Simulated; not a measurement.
# Au2LaSr3, PBE: a self-consistent calculation at fixed positions

Program: an electronic-structure code (development build), plane waves with its own PAW datasets. The cell is disordered. It was generated, and needn't be a real material.

## Input

Lengths are in Å, energies in eV and positions fractional. Keys for the starting density, mixing and convergence are left out.

```yaml
crystal:
  lattice:
    - [6.135531, 0.864574, 0.202699]
    - [0.536587, 5.319999, 0.668765]
    - [0.461031, 1.403215, 5.947133]
  atoms:
    - { symbol: Au, position: [0.45048, 0.647738, 0.361916] }
    - { symbol: Au, position: [0.917411, 0.346892, 0.523611] }
    - { symbol: La, position: [0.64052, 0.703706, 0.801744] }
    - { symbol: Sr, position: [0.290174, 0.288257, 0.817191] }
    - { symbol: Sr, position: [0.067127, 0.743018, 0.076478] }
    - { symbol: Sr, position: [0.635138, 0.137949, 0.254617] }
kpoints:
  mp_grid: { grid: [3, 4, 3], shift: [0.5, 0.0, 0.5] }
magnetization:
  spin_polarized: false
scf:
  occupations: { method: fermi_dirac }
  lower_state_search: "off"
hamiltonian:
  pseudopotentials: { kind: paw }
  xc: pbe
basis:
  ecutwfc: 420
```

## Result

- Free energy: -43180.9030 eV per cell, -7196.8172 eV per atom (its zero depends on the PAW datasets)
- Energy extrapolated to zero smearing: -43180.8092 eV per cell
- Valence electrons: 79
- k-points at the start of the run: 19
- Spin: not polarised

Electrons near each atom are the smooth valence density's integral over a sphere (radii in Å: Au 1.40, La 1.40, Sr 1.40). The spheres may overlap, only waves up to 11 Å⁻¹ are summed, and the values aren't ionic charges.

| Atom | Electrons |
|---|---|
| Au 1 | 17.88 |
| Au 2 | 17.79 |
| La 3 | 8.31 |
| Sr 4 | 8.17 |
| Sr 5 | 8.15 |
| Sr 6 | 8.18 |

Long-wave Fourier components of the smooth valence density, as its integral over the cell times exp(-iG·r), in electrons:

| h k l | d, Å | Re | Im |
|---|---|---|---|
| 1 0 0 | 6.008 | -6.61 | 4.56 |
| 0 0 1 | 5.721 | -14.8 | -6.81 |
| 0 1 0 | 4.931 | -18.1 | 1.37 |
| 0 1 1 | 4.563 | 21.9 | 8.18 |
| 1 0 1 | 4.269 | -0.31 | 1.26 |
| 1 1 0 | 4.268 | 4.99 | -13.4 |
| 1 1 1 | 4.139 | -0.97 | 4.96 |
| 1 0 -1 | 4.027 | -0.41 | -16.3 |
| 1 -1 0 | 3.475 | -5.58 | 15.1 |
| 1 -1 -1 | 3.278 | 5.66 | -26.3 |
| 0 1 -1 | 3.239 | 2.58 | 8.29 |
| 2 0 0 | 3.004 | 13.2 | 7.27 |
| 1 1 -1 | 2.982 | -10.0 | 33.8 |
| 0 1 2 | 2.936 | -13.4 | -10.5 |

This state isn't known to be the ground state.
